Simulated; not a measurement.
# ErAg3, a composed functional: a self-consistent calculation at fixed positions

Program: an electronic-structure code (development build), plane waves with its own PAW datasets. The cell is a known structure type with other elements put in, at an estimated volume. It was generated, and needn't be a real material.

## Input

Lengths are in Å, energies in eV and positions fractional. Keys for the starting density, mixing and convergence are left out.

```yaml
crystal:
  lattice:
    - [4.29425, 0.0, 0.0]
    - [0.0, 4.29425, 0.0]
    - [0.0, 0.0, 4.29425]
  atoms:
    - { symbol: Er, position: [0.0, 0.0, 0.0] }
    - { symbol: Ag, position: [0.0, 0.5, 0.5] }
    - { symbol: Ag, position: [0.5, 0.0, 0.5] }
    - { symbol: Ag, position: [0.5, 0.5, 0.0] }
kpoints:
  mp_grid: { grid: [3, 3, 3], shift: [0, 0, 0] }
magnetization:
  spin_polarized: false
scf:
  occupations: { method: cold, width: 0.0456 }
hamiltonian:
  pseudopotentials: { kind: paw }
  xc:
    exchange: pbe
    correlation: pbe
    exx: { coeff: 0.379, omega: 0.222 }
basis:
  ecutwfc: 420
```

## Result

The hybrid ran on the mesh above. Its free energy and density were then corrected to a 4×4×4 mesh, by adding the change that a PBE run showed between the two meshes.

- Free energy: -34870.4245 eV per cell, -8717.6061 eV per atom (its zero depends on the PAW datasets)
- Valence electrons: 79
- k-points at the start of the run: 4
- Spin: not polarised

Electrons near each atom are the smooth valence density's integral over a sphere (radii in Å: Er 1.40, Ag 1.40). The spheres may overlap, only waves up to 11 Å⁻¹ are summed, and the values aren't ionic charges.

| Atom | Electrons |
|---|---|
| Er 1 | 20.17 |
| Ag 2 | 18.11 |
| Ag 3 | 18.11 |
| Ag 4 | 18.11 |

Long-wave Fourier components of the smooth valence density, as its integral over the cell times exp(-iG·r), in electrons:

| h k l | d, Å | Re | Im |
|---|---|---|---|
| 0 0 1 | 4.294 | 2.10 | 0.00 |
| 0 1 0 | 4.294 | 2.10 | 0.00 |
| 1 0 0 | 4.294 | 2.10 | 0.00 |
| 0 1 1 | 3.037 | 2.07 | 0.00 |
| 0 1 -1 | 3.037 | 2.07 | 0.00 |
| 1 0 1 | 3.037 | 2.07 | 0.00 |
| 1 0 -1 | 3.037 | 2.07 | 0.00 |
| 1 1 0 | 3.037 | 2.07 | 0.00 |
| 1 -1 0 | 3.037 | 2.07 | 0.00 |
| 1 1 1 | 2.479 | 45.1 | 0.00 |
| 1 1 -1 | 2.479 | 45.1 | 0.00 |
| 1 -1 1 | 2.479 | 45.1 | 0.00 |
| 1 -1 -1 | 2.479 | 45.1 | 0.00 |
| 0 0 2 | 2.147 | 38.9 | 0.00 |

This state isn't known to be the ground state.
